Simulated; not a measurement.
# Li3TbBi2, r2SCAN: a self-consistent calculation at fixed positions

Program: an electronic-structure code (development build), plane waves with its own PAW datasets. The cell is strained, with displaced atoms. It was generated, and needn't be a real material.

## Input

Lengths are in Å, energies in eV and positions fractional. Keys for the starting density, mixing and convergence are left out.

```yaml
crystal:
  lattice:
    - [4.627892, -0.044482, 0.004059]
    - [-2.352468, 4.014851, -0.055955]
    - [0.006426, -0.09858, 7.317673]
  atoms:
    - { symbol: Li, position: [0.329815, 0.641564, 0.637026] }
    - { symbol: Li, position: [0.705492, 0.317292, 0.365651] }
    - { symbol: Li, position: [0.018302, 0.977744, 0.511074] }
    - { symbol: Tb, position: [0.977907, 0.041509, 0.991896] }
    - { symbol: Bi, position: [0.333766, 0.63803, 0.269982] }
    - { symbol: Bi, position: [0.673327, 0.372413, 0.7521] }
kpoints:
  mp_grid: { grid: [5, 5, 3], shift: [0.0, 0.5, 0.5] }
magnetization:
  spin_polarized: false
scf:
  occupations: { method: gaussian, width: 0.0103 }
  lower_state_search: standard
hamiltonian:
  pseudopotentials: { kind: paw }
  xc: r2scan
basis:
  ecutwfc: 500
```

## Result

- Free energy: -35393.2792 eV per cell, -5898.8799 eV per atom (its zero depends on the PAW datasets)
- Energy extrapolated to zero smearing: -35393.2792 eV per cell
- Valence electrons: 58
- k-points at the start of the run: 38
- Spin: not polarised

Electrons near each atom are the smooth valence density's integral over a sphere (radii in Å: Li 1.40, Tb 1.40, Bi 1.40). The spheres may overlap, only waves up to 11 Å⁻¹ are summed, and the values aren't ionic charges.

| Atom | Electrons |
|---|---|
| Li 1 | 2.86 |
| Li 2 | 2.82 |
| Li 3 | 2.55 |
| Tb 4 | 16.70 |
| Bi 5 | 13.08 |
| Bi 6 | 13.10 |

Long-wave Fourier components of the smooth valence density, as its integral over the cell times exp(-iG·r), in electrons:

| h k l | d, Å | Re | Im |
|---|---|---|---|
| 0 0 1 | 7.316 | 9.38 | 1.17 |
| 1 -1 0 | 4.037 | 5.66 | 5.42 |
| 0 1 0 | 3.991 | -0.65 | -3.10 |
| 1 0 0 | 3.970 | 4.23 | 2.07 |
| 0 0 2 | 3.658 | -4.40 | 3.73 |
| 1 -1 1 | 3.557 | 27.0 | 5.47 |
| 0 1 -1 | 3.544 | 1.15 | -4.34 |
| 1 -1 -1 | 3.513 | -3.13 | 2.48 |
| 1 0 -1 | 3.507 | 25.8 | 2.22 |
| 1 0 1 | 3.472 | -1.15 | 3.76 |
| 0 1 1 | 3.465 | 23.5 | -4.41 |
| 0 1 -2 | 2.733 | 19.5 | -2.63 |
| 1 -1 2 | 2.731 | 17.0 | 3.28 |
| 1 0 -2 | 2.707 | 21.0 | 0.69 |

This state isn't known to be the ground state.
